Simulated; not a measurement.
# Cd2Br4, PBE: a self-consistent calculation at fixed positions

Program: an electronic-structure code (development build), plane waves with its own PAW datasets. The cell is strained, with displaced atoms. It was generated, and needn't be a real material.

## Input

Lengths are in Å, energies in eV and positions fractional. Keys for the starting density, mixing and convergence are left out.

```yaml
crystal:
  lattice:
    - [6.103951, 3.491348, -0.051022]
    - [-2.025973, 3.476318, -0.015165]
    - [2.006403, 1.119889, 6.384805]
  atoms:
    - { symbol: Cd, position: [0.009984, 0.992624, 0.010778] }
    - { symbol: Cd, position: [0.489292, 0.474514, 0.019288] }
    - { symbol: Br, position: [0.233736, 0.459874, 0.705859] }
    - { symbol: Br, position: [0.761809, 0.017059, 0.755633] }
    - { symbol: Br, position: [0.220729, 0.040329, 0.21568] }
    - { symbol: Br, position: [0.781769, 0.474451, 0.263997] }
kpoints:
  mp_grid: { grid: [3, 5, 3], shift: [0.0, 0.5, 0.5] }
magnetization:
  spin_polarized: false
scf:
  occupations: { method: fermi_dirac }
  lower_state_search: "off"
hamiltonian:
  pseudopotentials: { kind: paw }
  xc: pbe
basis:
  ecutwfc: 420
```

## Result

- Free energy: -27645.7868 eV per cell, -4607.6311 eV per atom (its zero depends on the PAW datasets)
- Energy extrapolated to zero smearing: -27645.7868 eV per cell
- Valence electrons: 68
- k-points at the start of the run: 23
- Spin: not polarised

Electrons near each atom are the smooth valence density's integral over a sphere (radii in Å: Cd 1.40, Br 1.40). The spheres may overlap, only waves up to 11 Å⁻¹ are summed, and the values aren't ionic charges.

| Atom | Electrons |
|---|---|
| Cd 1 | 18.72 |
| Cd 2 | 18.48 |
| Br 3 | 6.02 |
| Br 4 | 6.01 |
| Br 5 | 6.21 |
| Br 6 | 6.05 |

Long-wave Fourier components of the smooth valence density, as its integral over the cell times exp(-iG·r), in electrons:

| h k l | d, Å | Re | Im |
|---|---|---|---|
| 1 0 0 | 6.634 | 3.30 | -2.33 |
| 0 0 1 | 6.401 | 35.0 | -3.29 |
| 1 0 1 | 5.634 | -0.08 | -2.36 |
| 0 1 0 | 4.023 | 0.16 | -5.09 |
| 1 0 -1 | 3.992 | 0.31 | -1.89 |
| 2 0 1 | 3.449 | 29.5 | -3.14 |
| 1 -1 0 | 3.448 | 29.6 | -2.41 |
| 1 1 0 | 3.432 | 27.6 | 2.77 |
| 0 1 -1 | 3.418 | 2.80 | -2.67 |
| 0 1 1 | 3.395 | 1.92 | -0.50 |
| 1 0 2 | 3.350 | -5.90 | -1.42 |
| 2 0 0 | 3.317 | 15.3 | 0.03 |
| 1 -1 1 | 3.291 | 15.5 | -6.53 |
| 1 1 1 | 3.257 | 15.7 | -1.01 |

This state isn't known to be the ground state.
